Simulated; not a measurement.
# Cu2Rh4S8, r2SCAN: a self-consistent calculation at fixed positions

Program: an electronic-structure code (development build), plane waves with its own PAW datasets. The cell is strained, with displaced atoms. It was generated, and needn't be a real material.

## Input

Lengths are in Å, energies in eV and positions fractional. Keys for the starting density, mixing and convergence are left out.

```yaml
crystal:
  lattice:
    - [0.001444, 4.88129, 4.878614]
    - [4.884011, -0.008393, 4.888452]
    - [4.871951, 4.879068, 0.003667]
  atoms:
    - { symbol: Cu, position: [0.004023, 0.998554, 0.989944] }
    - { symbol: Cu, position: [0.228133, 0.239855, 0.24512] }
    - { symbol: Rh, position: [0.615434, 0.619788, 0.680309] }
    - { symbol: Rh, position: [0.09737, 0.651789, 0.642731] }
    - { symbol: Rh, position: [0.616338, 0.6255, 0.106144] }
    - { symbol: Rh, position: [0.650046, 0.094668, 0.643908] }
    - { symbol: S, position: [0.411247, 0.35414, 0.379676] }
    - { symbol: S, position: [0.392398, 0.900689, 0.858592] }
    - { symbol: S, position: [0.382239, 0.367328, 0.845414] }
    - { symbol: S, position: [0.863787, 0.414518, 0.845164] }
    - { symbol: S, position: [0.876787, 0.360265, 0.383114] }
    - { symbol: S, position: [0.871921, 0.884529, 0.860945] }
    - { symbol: S, position: [0.381074, 0.824328, 0.398901] }
    - { symbol: S, position: [0.893888, 0.853611, 0.416218] }
kpoints:
  mp_grid: { grid: [3, 3, 3], shift: [0.5, 0.0, 0.0] }
magnetization:
  spin_polarized: false
scf:
  occupations: { method: fermi_dirac }
  lower_state_search: "off"
hamiltonian:
  pseudopotentials: { kind: paw }
  xc: r2scan
total_charge: 2
basis:
  ecutwfc: 500
```

## Result

- Free energy: -46196.8829 eV per cell, -3299.7774 eV per atom (its zero depends on the PAW datasets)
- Energy extrapolated to zero smearing: -46196.7777 eV per cell
- Valence electrons: 152
- k-points at the start of the run: 14
- Spin: not polarised

Electrons near each atom are the smooth valence density's integral over a sphere (radii in Å: Cu 1.40, Rh 1.40, S 1.32). The spheres may overlap, only waves up to 11 Å⁻¹ are summed, and the values aren't ionic charges.

| Atom | Electrons |
|---|---|
| Cu 1 | 18.76 |
| Cu 2 | 18.89 |
| Rh 3 | 16.57 |
| Rh 4 | 16.81 |
| Rh 5 | 16.33 |
| Rh 6 | 16.80 |
| S 7 | 5.21 |
| S 8 | 5.62 |
| S 9 | 5.40 |
| S 10 | 5.79 |
| S 11 | 5.44 |
| S 12 | 5.75 |
| S 13 | 5.36 |
| S 14 | 5.60 |

Long-wave Fourier components of the smooth valence density, as its integral over the cell times exp(-iG·r), in electrons:

| h k l | d, Å | Re | Im |
|---|---|---|---|
| 0 1 0 | 5.648 | 0.30 | 7.48 |
| 1 1 1 | 5.635 | -8.21 | -8.36 |
| 1 0 0 | 5.633 | 0.08 | 6.58 |
| 0 0 1 | 5.629 | 1.48 | 14.3 |
| 1 0 1 | 4.884 | -11.8 | -1.35 |
| 1 1 0 | 4.882 | 1.96 | -3.16 |
| 0 1 1 | 4.877 | -10.4 | 0.94 |
| 1 2 1 | 3.455 | 29.9 | 4.65 |
| 1 -1 0 | 3.455 | 32.1 | 0.03 |
| 0 1 -1 | 3.455 | 31.1 | -0.02 |
| 2 1 1 | 3.451 | 29.3 | 8.76 |
| 1 1 2 | 3.447 | 32.7 | 4.79 |
| 1 0 -1 | 3.446 | 30.1 | 1.90 |
| 1 -1 1 | 2.948 | 32.6 | -25.9 |

This state isn't known to be the ground state.
